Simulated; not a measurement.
# Pb2Fe2O6, r2SCAN: a self-consistent calculation at fixed positions

Program: an electronic-structure code (development build), plane waves with its own PAW datasets. The cell is a known structure type with other elements put in, then strained and with its atoms displaced. It was generated, and needn't be a real material.

## Input

Lengths are in Å, energies in eV and positions fractional. Keys for the starting density, mixing and convergence are left out.

```yaml
crystal:
  lattice:
    - [3.378005, 0.084453, 0.013608]
    - [-1.615864, 2.857547, -0.002483]
    - [0.049796, 0.018257, 12.239485]
  atoms:
    - { symbol: Pb, position: [0.026433, 0.030565, 0.004825] }
    - { symbol: Pb, position: [0.026261, 0.035683, 0.493803] }
    - { symbol: Fe, position: [0.683443, 0.342653, 0.240353], spin: 4.0 }
    - { symbol: Fe, position: [0.334453, 0.673786, 0.752863], spin: 4.0 }
    - { symbol: O, position: [0.649263, 0.349252, 0.086376] }
    - { symbol: O, position: [0.33915, 0.702293, 0.581406] }
    - { symbol: O, position: [0.627691, 0.304153, 0.412396] }
    - { symbol: O, position: [0.295278, 0.685819, 0.91581] }
    - { symbol: O, position: [0.968085, 0.976132, 0.264833] }
    - { symbol: O, position: [0.025727, 0.012541, 0.745058] }
kpoints:
  mp_grid: { grid: [6, 6, 2], shift: [0.5, 0.5, 0.0] }
magnetization:
  spin_polarized: true
scf:
  occupations: { method: fermi_dirac }
hamiltonian:
  pseudopotentials: { kind: paw }
  xc: r2scan
basis:
  ecutwfc: 500
```

## Result

- Free energy: -36219.8302 eV per cell, -3621.9830 eV per atom (its zero depends on the PAW datasets)
- Energy extrapolated to zero smearing: -36219.7824 eV per cell
- Valence electrons: 96
- k-points at the start of the run: 36
- Spin: collinear
- Total spin moment of the cell: about 8.7 μB

Electrons near each atom are the smooth valence density's integral over a sphere (radii in Å: Pb 1.40, Fe 1.40, O 0.95). The spheres may overlap, only waves up to 11 Å⁻¹ are summed, and the values aren't ionic charges. The spin moments are the program's own, from other spheres that don't overlap.

| Atom | Electrons | Spin moment, μB |
|---|---|---|
| Pb 1 | 12.31 | -0.05 |
| Pb 2 | 12.25 | -0.02 |
| Fe 3 | 16.08 | 3.55 |
| Fe 4 | 15.90 | 3.60 |
| O 5 | 5.81 | 0.01 |
| O 6 | 5.73 | 0.02 |
| O 7 | 5.76 | 0.01 |
| O 8 | 5.77 | -0.01 |
| O 9 | 5.77 | 0.35 |
| O 10 | 5.77 | 0.36 |

Long-wave Fourier components of the smooth valence density, as its integral over the cell times exp(-iG·r), in electrons:

| h k l | d, Å | Re | Im |
|---|---|---|---|
| 0 0 1 | 12.239 | 0.46 | -1.14 |
| 0 0 2 | 6.120 | -5.83 | -0.17 |
| 0 0 3 | 4.080 | -1.20 | -2.29 |
| 0 0 4 | 3.060 | 36.5 | 0.84 |
| 1 0 0 | 2.982 | 3.94 | -2.87 |
| 1 0 1 | 2.903 | 29.1 | -0.02 |
| 0 1 0 | 2.897 | 4.78 | -1.53 |
| 1 0 -1 | 2.892 | -28.1 | 0.65 |
| 1 -1 0 | 2.854 | 1.76 | -1.43 |
| 0 1 1 | 2.821 | -28.0 | 1.20 |
| 0 1 -1 | 2.817 | 23.5 | -1.03 |
| 1 -1 1 | 2.783 | -25.6 | -3.06 |
| 1 -1 -1 | 2.777 | 23.7 | 0.47 |
| 1 0 2 | 2.690 | 12.3 | -2.24 |

This state isn't known to be the ground state.
